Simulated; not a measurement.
# As4KBrO6, a composed functional: a self-consistent calculation at fixed positions

Program: an electronic-structure code (development build), plane waves with its own PAW datasets. The cell is a known structure type with other elements put in, at an estimated volume, with no exact symmetry. It was generated, and needn't be a real material.

## Input

Lengths are in Å, energies in eV and positions fractional. Keys for the starting density, mixing and convergence are left out.

```yaml
crystal:
  lattice:
    - [5.23404752, 0.01335646, 0.05441018]
    - [-2.60545667, 4.45261255, 0.02187373]
    - [0.0921285, 0.09595754, 8.84613664]
  atoms:
    - { symbol: As, position: [0.314395, 0.683623, 0.279492] }
    - { symbol: As, position: [0.656578, 0.331978, 0.293063] }
    - { symbol: As, position: [0.31045, 0.639133, 0.70017] }
    - { symbol: As, position: [0.648552, 0.378948, 0.715219] }
    - { symbol: K, position: [0.967531, 0.961261, 0.976949] }
    - { symbol: Br, position: [0.997865, 0.016814, 0.508309] }
    - { symbol: O, position: [0.513199, 0.482071, 0.184294] }
    - { symbol: O, position: [0.975167, 0.502383, 0.191271] }
    - { symbol: O, position: [0.468776, 0.986405, 0.190252] }
    - { symbol: O, position: [0.511347, 0.506962, 0.804828] }
    - { symbol: O, position: [0.509952, 0.039462, 0.808119] }
    - { symbol: O, position: [0.997066, 0.476628, 0.803503] }
kpoints:
  mp_grid: { grid: [4, 4, 2], shift: [0.5, 0.5, 0.0] }
magnetization:
  spin_polarized: false
scf:
  occupations: { method: fermi_dirac }
  lower_state_search: "off"
hamiltonian:
  pseudopotentials: { kind: paw }
  xc: { exchange: pbe, correlation: lyp }
basis:
  ecutwfc: 420
```

## Result

- Free energy: -27149.8133 eV per cell, -2262.4844 eV per atom (its zero depends on the PAW datasets)
- Energy extrapolated to zero smearing: -27149.8133 eV per cell
- Valence electrons: 112
- k-points at the start of the run: 16
- Spin: not polarised

Electrons near each atom are the smooth valence density's integral over a sphere (radii in Å: As 1.40, K 1.40, Br 1.40, O 0.95). The spheres may overlap, only waves up to 11 Å⁻¹ are summed, and the values aren't ionic charges.

| Atom | Electrons |
|---|---|
| As 1 | 15.88 |
| As 2 | 15.97 |
| As 3 | 15.13 |
| As 4 | 16.99 |
| K 5 | 7.80 |
| Br 6 | 6.07 |
| O 7 | 5.87 |
| O 8 | 5.95 |
| O 9 | 6.06 |
| O 10 | 6.34 |
| O 11 | 5.79 |
| O 12 | 5.91 |

Long-wave Fourier components of the smooth valence density, as its integral over the cell times exp(-iG·r), in electrons:

| h k l | d, Å | Re | Im |
|---|---|---|---|
| 0 0 1 | 8.843 | 0.44 | 1.49 |
| 1 0 0 | 4.523 | -22.5 | -0.02 |
| 1 -1 0 | 4.504 | -20.0 | -6.02 |
| 0 1 0 | 4.458 | -26.7 | 0.53 |
| 0 0 2 | 4.422 | -53.9 | -1.06 |
| 1 0 1 | 4.075 | 2.38 | 3.05 |
| 1 -1 1 | 4.024 | 1.44 | 6.00 |
| 0 1 1 | 4.016 | 6.17 | -3.11 |
| 1 -1 -1 | 4.002 | 5.24 | -8.57 |
| 1 0 -1 | 3.980 | 4.06 | 1.36 |
| 0 1 -1 | 3.947 | 3.16 | 5.13 |
| 1 0 2 | 3.208 | 28.4 | 3.97 |
| 0 1 2 | 3.174 | 38.4 | 5.75 |
| 1 -1 2 | 3.166 | 32.3 | 4.11 |

This state isn't known to be the ground state.
